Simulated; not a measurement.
# Hg6Al2C4, BLYP: a self-consistent calculation at fixed positions

Program: an electronic-structure code (development build), plane waves with its own PAW datasets. The cell is a known structure type with other elements put in, at an estimated volume. It was generated, and needn't be a real material.

## Input

Lengths are in Å, energies in eV and positions fractional. Keys for the starting density, mixing and convergence are left out.

```yaml
crystal:
  lattice:
    - [1.700895, 2.946035, 0.0]
    - [-1.700895, 2.946035, 0.0]
    - [0.0, 0.0, 21.066463]
  atoms:
    - { symbol: Hg, position: [0.3333, 0.3334, 0.13418] }
    - { symbol: Hg, position: [0.6666, 0.6667, 0.63418] }
    - { symbol: Hg, position: [0.3333, 0.3334, 0.36582] }
    - { symbol: Hg, position: [0.6667, 0.6667, 0.86582] }
    - { symbol: Hg, position: [0.0, 0.0, 0.5] }
    - { symbol: Hg, position: [0.0, 0.0, 0.0] }
    - { symbol: Al, position: [0.0, 0.0, 0.75] }
    - { symbol: Al, position: [0.0, 0.0, 0.25] }
    - { symbol: C, position: [0.6667, 0.6666, 0.0683] }
    - { symbol: C, position: [0.3334, 0.3333, 0.5683] }
    - { symbol: C, position: [0.6667, 0.6666, 0.4317] }
    - { symbol: C, position: [0.3333, 0.3333, 0.9317] }
kpoints:
  mp_grid: { grid: [6, 6, 1], shift: [0.0, 0.0, 0.0] }
magnetization:
  spin_polarized: false
scf:
  occupations: { method: fermi_dirac }
  lower_state_search: "off"
hamiltonian:
  pseudopotentials: { kind: paw }
  xc: blyp
basis:
  ecutwfc: 420
```

## Result

- Free energy: -85112.8237 eV per cell, -7092.7353 eV per atom (its zero depends on the PAW datasets)
- Energy extrapolated to zero smearing: -85112.6897 eV per cell
- Valence electrons: 142
- k-points at the start of the run: 13
- Spin: not polarised

Electrons near each atom are the smooth valence density's integral over a sphere (radii in Å: Hg 1.40, Al 1.40, C 1.06). The spheres may overlap, only waves up to 11 Å⁻¹ are summed, and the values aren't ionic charges.

| Atom | Electrons |
|---|---|
| Hg 1 | 18.63 |
| Hg 2 | 18.63 |
| Hg 3 | 18.63 |
| Hg 4 | 18.63 |
| Hg 5 | 18.67 |
| Hg 6 | 18.67 |
| Al 7 | 1.71 |
| Al 8 | 1.71 |
| C 9 | 3.43 |
| C 10 | 3.43 |
| C 11 | 3.43 |
| C 12 | 3.43 |

Long-wave Fourier components of the smooth valence density, as its integral over the cell times exp(-iG·r), in electrons:

| h k l | d, Å | Re | Im |
|---|---|---|---|
| 0 0 2 | 10.533 | 34.2 | 0.00 |
| 0 0 4 | 5.267 | -30.6 | 0.00 |
| 0 0 6 | 3.511 | 36.5 | 0.00 |
| 0 1 0 | 2.946 | -3.74 | 0.01 |
| 1 0 0 | 2.946 | -3.73 | 0.00 |
| 1 1 0 | 2.946 | -3.73 | 0.00 |
| 0 1 1 | 2.918 | -28.4 | 0.01 |
| 0 1 -1 | 2.918 | 28.4 | -0.01 |
| 1 0 1 | 2.918 | -28.4 | 0.00 |
| 1 0 -1 | 2.918 | 28.4 | 0.01 |
| 1 1 1 | 2.918 | 28.4 | 0.00 |
| 1 1 -1 | 2.918 | -28.4 | 0.01 |
| 0 1 2 | 2.837 | 23.0 | 0.00 |
| 0 1 -2 | 2.837 | 23.0 | 0.00 |

This state isn't known to be the ground state.
